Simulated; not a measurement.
# Pd4P6Ca4Cu2, r2SCAN: a self-consistent calculation at fixed positions

Program: an electronic-structure code (development build), plane waves with its own PAW datasets. The cell is a known structure type with other elements put in, then strained and with its atoms displaced. It was generated, and needn't be a real material.

## Input

Lengths are in Å, energies in eV and positions fractional. Keys for the starting density, mixing and convergence are left out.

```yaml
crystal:
  lattice:
    - [1.988482, 3.368389, -0.0115]
    - [-1.919893, 3.328789, -0.001079]
    - [-0.055261, -0.038509, 20.926125]
  atoms:
    - { symbol: Pd, position: [0.333451, 0.337744, 0.545016] }
    - { symbol: Pd, position: [0.655163, 0.681678, 0.044609] }
    - { symbol: Pd, position: [0.319503, 0.339441, 0.958799] }
    - { symbol: Pd, position: [0.662727, 0.65362, 0.457561] }
    - { symbol: P, position: [0.335785, 0.346207, 0.749002] }
    - { symbol: P, position: [0.656686, 0.675754, 0.25433] }
    - { symbol: Ca, position: [0.992474, 0.013483, 0.656602] }
    - { symbol: Ca, position: [0.005772, 0.991637, 0.160775] }
    - { symbol: Ca, position: [0.001986, 0.009847, 0.840127] }
    - { symbol: Ca, position: [0.983517, 0.016095, 0.342773] }
    - { symbol: P, position: [0.335083, 0.331908, 0.074133] }
    - { symbol: P, position: [0.675755, 0.662241, 0.57556] }
    - { symbol: P, position: [0.340502, 0.327926, 0.425322] }
    - { symbol: P, position: [0.684, 0.677019, 0.923881] }
    - { symbol: Cu, position: [0.338575, 0.324391, 0.249985] }
    - { symbol: Cu, position: [0.663156, 0.680872, 0.75225] }
kpoints:
  mp_grid: { grid: [5, 5, 1], shift: [0.0, 0.0, 0.0] }
magnetization:
  spin_polarized: false
scf:
  occupations: { method: fermi_dirac }
  lower_state_search: "off"
hamiltonian:
  pseudopotentials: { kind: paw }
  xc: r2scan
total_charge: -2
basis:
  ecutwfc: 500
```

## Result

- Free energy: -53035.8792 eV per cell, -3314.7425 eV per atom (its zero depends on the PAW datasets)
- Energy extrapolated to zero smearing: -53035.8051 eV per cell
- Valence electrons: 182
- k-points at the start of the run: 13
- Spin: not polarised

Electrons near each atom are the smooth valence density's integral over a sphere (radii in Å: Pd 1.40, P 1.39, Ca 1.40, Cu 1.40). The spheres may overlap, only waves up to 11 Å⁻¹ are summed, and the values aren't ionic charges.

| Atom | Electrons |
|---|---|
| Pd 1 | 17.71 |
| Pd 2 | 17.72 |
| Pd 3 | 17.71 |
| Pd 4 | 17.71 |
| P 5 | 5.01 |
| P 6 | 5.03 |
| Ca 7 | 8.65 |
| Ca 8 | 8.61 |
| Ca 9 | 8.64 |
| Ca 10 | 8.66 |
| P 11 | 5.12 |
| P 12 | 5.10 |
| P 13 | 5.06 |
| P 14 | 4.99 |
| Cu 15 | 19.15 |
| Cu 16 | 19.14 |

Long-wave Fourier components of the smooth valence density, as its integral over the cell times exp(-iG·r), in electrons:

| h k l | d, Å | Re | Im |
|---|---|---|---|
| 0 0 1 | 20.926 | -0.20 | -0.06 |
| 0 0 2 | 10.463 | 8.36 | -0.34 |
| 0 0 3 | 6.975 | -0.14 | 0.10 |
| 0 0 4 | 5.231 | 44.7 | -2.37 |
| 0 0 5 | 4.185 | 2.86 | -0.41 |
| 0 0 6 | 3.488 | -24.1 | 1.65 |
| 1 0 0 | 3.405 | -23.8 | -0.26 |
| 1 0 -1 | 3.365 | 14.2 | -2.45 |
| 1 0 1 | 3.358 | -13.6 | -0.47 |
| 1 1 0 | 3.348 | -23.3 | -0.47 |
| 0 1 0 | 3.345 | -21.2 | -0.40 |
| 1 1 -1 | 3.308 | -16.7 | 1.19 |
| 0 1 1 | 3.305 | -13.4 | 1.78 |
| 1 1 1 | 3.304 | 11.2 | -0.58 |

This state isn't known to be the ground state.
